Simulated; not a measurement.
# O, r2SCAN: a self-consistent calculation at fixed positions

Program: an electronic-structure code (development build), plane waves with its own PAW datasets. The system is an isolated atom, molecule or cluster in a periodic box.

## Input

Lengths are in Å, energies in eV and positions fractional. Keys for the starting density, mixing and convergence are left out.

```yaml
crystal:
  lattice:
    - [9.201832, 0.0, 0.0]
    - [0.0, 8.871889, 0.0]
    - [0.0, 0.0, 10.189438]
  atoms:
    - { symbol: O, position: [0.345359, 0.600165, 0.213157] }
kpoints:
  mp_grid: { grid: [1, 1, 1], shift: [0.0, 0.0, 0.0] }
magnetization:
  spin_polarized: false
scf:
  occupations: { method: fermi_dirac, width: 0.0467 }
  lower_state_search: "off"
hamiltonian:
  pseudopotentials: { kind: paw }
  xc: r2scan
basis:
  ecutwfc: 500
```

## Result

- Free energy: -560.4406 eV per cell, -560.4406 eV per atom (its zero depends on the PAW datasets)
- Energy extrapolated to zero smearing: -560.3514 eV per cell
- Valence electrons: 6
- k-points at the start of the run: 1
- Spin: not polarised

Electrons near each atom are the smooth valence density's integral over a sphere (radii in Å: O 0.95). The spheres may overlap, only waves up to 11 Å⁻¹ are summed, and the values aren't ionic charges.

| Atom | Electrons |
|---|---|
| O 1 | 5.02 |

Long-wave Fourier components of the smooth valence density, as its integral over the cell times exp(-iG·r), in electrons:

| h k l | d, Å | Re | Im |
|---|---|---|---|
| 0 0 1 | 10.189 | 1.33 | -5.65 |
| 1 0 0 | 9.202 | -3.25 | -4.75 |
| 0 1 0 | 8.872 | -4.64 | 3.38 |
| 1 0 1 | 6.829 | -5.19 | 2.00 |
| 1 0 -1 | 6.829 | 3.76 | -4.11 |
| 0 1 1 | 6.691 | 2.15 | 5.12 |
| 0 1 -1 | 6.691 | -4.21 | -3.62 |
| 1 1 0 | 6.387 | 5.19 | 1.85 |
| 1 -1 0 | 6.387 | -0.17 | 5.51 |
| 1 1 1 | 5.412 | 2.90 | -4.48 |
| 1 1 -1 | 5.412 | -0.59 | 5.30 |
| 1 -1 1 | 5.412 | 5.15 | 1.38 |
| 1 -1 -1 | 5.412 | -5.23 | 1.07 |
| 0 0 2 | 5.095 | -4.70 | -2.35 |

This state isn't known to be the ground state.
